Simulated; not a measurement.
# Re2SO2, r2SCAN with spin-orbit coupling: a self-consistent calculation at fixed positions

Program: an electronic-structure code (development build), plane waves with its own PAW datasets. The cell is a known structure type with other elements put in, then strained and with its atoms displaced. It was generated, and needn't be a real material.

## Input

Lengths are in Å, energies in eV and positions fractional. Keys for the starting density, mixing and convergence are left out.

```yaml
crystal:
  lattice:
    - [1.645377, 2.852087, -0.010685]
    - [-1.689709, 2.877682, 0.016675]
    - [-0.047682, 0.006027, 5.768899]
  atoms:
    - { symbol: Re, position: [0.281532, 0.348403, 0.339199], spin: 2, spin_axis: [-0.00827, 0.00104, 0.99997] }
    - { symbol: Re, position: [0.648723, 0.624705, 0.679195], spin: 2, spin_axis: [-0.00827, 0.00104, 0.99997] }
    - { symbol: S, position: [0.966084, 0.020754, 0.006258] }
    - { symbol: O, position: [0.375558, 0.292314, 0.640495] }
    - { symbol: O, position: [0.692947, 0.705084, 0.371222] }
kpoints:
  mp_grid: { grid: [6, 6, 3], shift: [0.0, 0.0, 0.5] }
magnetization:
  noncollinear: true
  spin_orbit: true
scf:
  occupations: { method: fermi_dirac }
hamiltonian:
  pseudopotentials: { kind: paw_fr }
  xc: r2scan
basis:
  ecutwfc: 500
```

## Result

- Free energy: -23744.4902 eV per cell, -4748.8980 eV per atom (its zero depends on the PAW datasets)
- Energy extrapolated to zero smearing: -23744.4315 eV per cell
- Valence electrons: 48
- k-points at the start of the run: 108
- Spin: spinor wavefunctions, with every site's spin moment under 0.01 μB

Electrons near each atom are the smooth valence density's integral over a sphere (radii in Å: Re 1.40, S 1.32, O 0.95). The spheres may overlap, only waves up to 11 Å⁻¹ are summed, and the values aren't ionic charges.

| Atom | Electrons |
|---|---|
| Re 1 | 15.31 |
| Re 2 | 15.02 |
| S 3 | 5.51 |
| O 4 | 6.30 |
| O 5 | 6.31 |

Long-wave Fourier components of the smooth valence density, as its integral over the cell times exp(-iG·r), in electrons:

| h k l | d, Å | Re | Im |
|---|---|---|---|
| 0 0 1 | 5.768 | -14.4 | 0.76 |
| 0 1 0 | 2.901 | -10.1 | -1.22 |
| 0 0 2 | 2.884 | -6.86 | 0.88 |
| 1 1 0 | 2.865 | -9.57 | -0.82 |
| 1 0 0 | 2.863 | -8.32 | 0.03 |
| 0 1 1 | 2.608 | 4.19 | -0.68 |
| 1 0 -1 | 2.578 | 13.0 | 4.69 |
| 0 1 -1 | 2.576 | 11.1 | 1.58 |
| 1 1 1 | 2.568 | 14.2 | 3.74 |
| 1 1 -1 | 2.564 | 2.16 | -3.85 |
| 1 0 1 | 2.551 | 1.17 | -2.87 |
| 0 1 2 | 2.061 | 4.77 | -0.12 |
| 1 0 -2 | 2.045 | 1.34 | -2.39 |
| 1 1 2 | 2.034 | 0.82 | -2.45 |

This state isn't known to be the ground state.
